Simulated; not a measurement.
# Ag5Ba2LaS6, a composed functional: a self-consistent calculation at fixed positions

Program: an electronic-structure code (development build), plane waves with its own PAW datasets. The cell is strained, with displaced atoms. It was generated, and needn't be a real material.

## Input

Lengths are in Å, energies in eV and positions fractional. Keys for the starting density, mixing and convergence are left out.

```yaml
crystal:
  lattice:
    - [-0.048704, 4.146152, -0.050134]
    - [6.992818, -2.153169, 0.106993]
    - [0.810492, 0.121633, -11.187293]
  atoms:
    - { symbol: Ag, position: [0.013663, 0.018175, 0.73807] }
    - { symbol: Ag, position: [0.945892, 0.943611, 0.25316] }
    - { symbol: Ag, position: [0.985961, 0.995055, 0.006501] }
    - { symbol: Ba, position: [0.245814, 0.494061, 0.295261] }
    - { symbol: Ba, position: [0.737234, 0.505966, 0.708311] }
    - { symbol: La, position: [0.509236, 0.008251, 0.500067] }
    - { symbol: S, position: [0.14789, 0.310225, 0.891728] }
    - { symbol: S, position: [0.861318, 0.698289, 0.095563] }
    - { symbol: S, position: [0.096074, 0.267932, 0.552983] }
    - { symbol: S, position: [0.89031, 0.735314, 0.445356] }
    - { symbol: Ag, position: [0.336742, 0.692086, 0.960308] }
    - { symbol: Ag, position: [0.652451, 0.269482, 0.031552] }
    - { symbol: S, position: [0.419262, 0.817901, 0.741038] }
    - { symbol: S, position: [0.541164, 0.160711, 0.25918] }
kpoints:
  mp_grid: { grid: [5, 3, 2], shift: [0.5, 0.5, 0.0] }
magnetization:
  spin_polarized: false
scf:
  occupations: { method: fermi_dirac }
  lower_state_search: "off"
hamiltonian:
  pseudopotentials: { kind: paw }
  xc: { exchange: { rpbe: 0.44, pbe: 0.56 }, correlation: lda }
basis:
  ecutwfc: 420
```

## Result

- Free energy: -62128.2027 eV per cell, -4437.7288 eV per atom (its zero depends on the PAW datasets)
- Energy extrapolated to zero smearing: -62128.2027 eV per cell
- Valence electrons: 162
- k-points at the start of the run: 16
- Spin: not polarised

Electrons near each atom are the smooth valence density's integral over a sphere (radii in Å: Ag 1.40, Ba 1.40, La 1.40, S 1.32). The spheres may overlap, only waves up to 11 Å⁻¹ are summed, and the values aren't ionic charges.

| Atom | Electrons |
|---|---|
| Ag 1 | 18.13 |
| Ag 2 | 18.18 |
| Ag 3 | 18.27 |
| Ba 4 | 7.38 |
| Ba 5 | 7.41 |
| La 6 | 8.26 |
| S 7 | 5.43 |
| S 8 | 5.56 |
| S 9 | 5.48 |
| S 10 | 5.47 |
| Ag 11 | 18.08 |
| Ag 12 | 18.04 |
| S 13 | 5.51 |
| S 14 | 5.46 |

Long-wave Fourier components of the smooth valence density, as the integral over the cell of the density times exp(-iG·r), in electrons:

| h k l | d, Å | Re | Im |
|---|---|---|---|
| 0 0 1 | 11.194 | 35.2 | 0.49 |
| 0 1 0 | 6.955 | 36.2 | 3.60 |
| 0 1 1 | 6.076 | 1.39 | -1.71 |
| 0 1 -1 | 5.752 | 1.08 | 1.92 |
| 0 0 2 | 5.597 | 10.2 | -1.08 |
| 0 1 2 | 4.496 | -20.0 | -10.0 |
| 0 1 -2 | 4.236 | -0.37 | 0.63 |
| 1 -1 0 | 3.999 | 21.3 | 2.77 |
| 1 0 0 | 3.945 | 25.0 | 4.01 |
| 1 -1 1 | 3.772 | -7.64 | 1.38 |
| 1 0 1 | 3.768 | 11.5 | 0.37 |
| 1 -1 -1 | 3.760 | 5.60 | 2.35 |
| 0 0 3 | 3.731 | 37.3 | -0.28 |
| 1 0 -1 | 3.675 | -8.39 | 0.63 |

This state isn't known to be the ground state.
